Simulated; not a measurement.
# IrF6Ba, r2SCAN: a self-consistent calculation at fixed positions

Program: an electronic-structure code (development build), plane waves with its own PAW datasets. The cell is strained, with displaced atoms. It was generated, and needn't be a real material.

## Input

Lengths are in Å, energies in eV and positions fractional. Keys for the starting density, mixing and convergence are left out.

```yaml
crystal:
  lattice:
    - [3.8143, 2.203811, 2.492316]
    - [-3.813164, 2.194783, 2.498527]
    - [-0.007251, -4.394758, 2.492057]
  atoms:
    - { symbol: Ir, position: [0.99471, 0.985111, 0.994092] }
    - { symbol: F, position: [0.233972, 0.320009, 0.938106] }
    - { symbol: F, position: [0.922733, 0.239326, 0.303044] }
    - { symbol: F, position: [0.324134, 0.919804, 0.237824] }
    - { symbol: F, position: [0.772823, 0.661339, 0.068767] }
    - { symbol: F, position: [0.079404, 0.785723, 0.668111] }
    - { symbol: F, position: [0.691111, 0.061687, 0.760935] }
    - { symbol: Ba, position: [0.505971, 0.503229, 0.529501] }
kpoints:
  mp_grid: { grid: [4, 4, 4], shift: [0.0, 0.5, 0.5] }
magnetization:
  spin_polarized: false
scf:
  occupations: { method: fermi_dirac }
  lower_state_search: "off"
hamiltonian:
  pseudopotentials: { kind: paw }
  xc: r2scan
basis:
  ecutwfc: 500
```

## Result

- Free energy: -22775.5745 eV per cell, -2846.9468 eV per atom (its zero depends on the PAW datasets)
- Energy extrapolated to zero smearing: -22775.4456 eV per cell
- Valence electrons: 69
- k-points at the start of the run: 32
- Spin: not polarised

Electrons near each atom are the smooth valence density's integral over a sphere (radii in Å: Ir 1.40, F 0.96, Ba 1.40). The spheres may overlap, only waves up to 11 Å⁻¹ are summed, and the values aren't ionic charges.

| Atom | Electrons |
|---|---|
| Ir 1 | 16.23 |
| F 2 | 6.70 |
| F 3 | 6.71 |
| F 4 | 6.70 |
| F 5 | 6.72 |
| F 6 | 6.73 |
| F 7 | 6.75 |
| Ba 8 | 7.24 |

Long-wave Fourier components of the smooth valence density, as its integral over the cell times exp(-iG·r), in electrons:

| h k l | d, Å | Re | Im |
|---|---|---|---|
| 0 1 0 | 4.953 | 14.4 | 1.53 |
| 1 0 0 | 4.952 | 14.8 | 0.79 |
| 0 0 1 | 4.945 | 14.7 | 0.87 |
| 1 -1 0 | 3.814 | 13.0 | -0.88 |
| 1 0 -1 | 3.813 | 14.1 | 1.04 |
| 0 1 -1 | 3.805 | 12.5 | -1.25 |
| 0 1 1 | 3.257 | 7.80 | 0.72 |
| 1 1 0 | 3.256 | 10.7 | 0.12 |
| 1 0 1 | 3.252 | 9.99 | 0.14 |
| 1 -1 -1 | 3.024 | 15.6 | -2.78 |
| 1 1 -1 | 3.018 | 14.7 | -0.86 |
| 1 -1 1 | 3.016 | 15.1 | 2.49 |
| 1 1 1 | 2.494 | -23.3 | 1.53 |
| 0 2 0 | 2.476 | 1.67 | 2.93 |

This state isn't known to be the ground state.
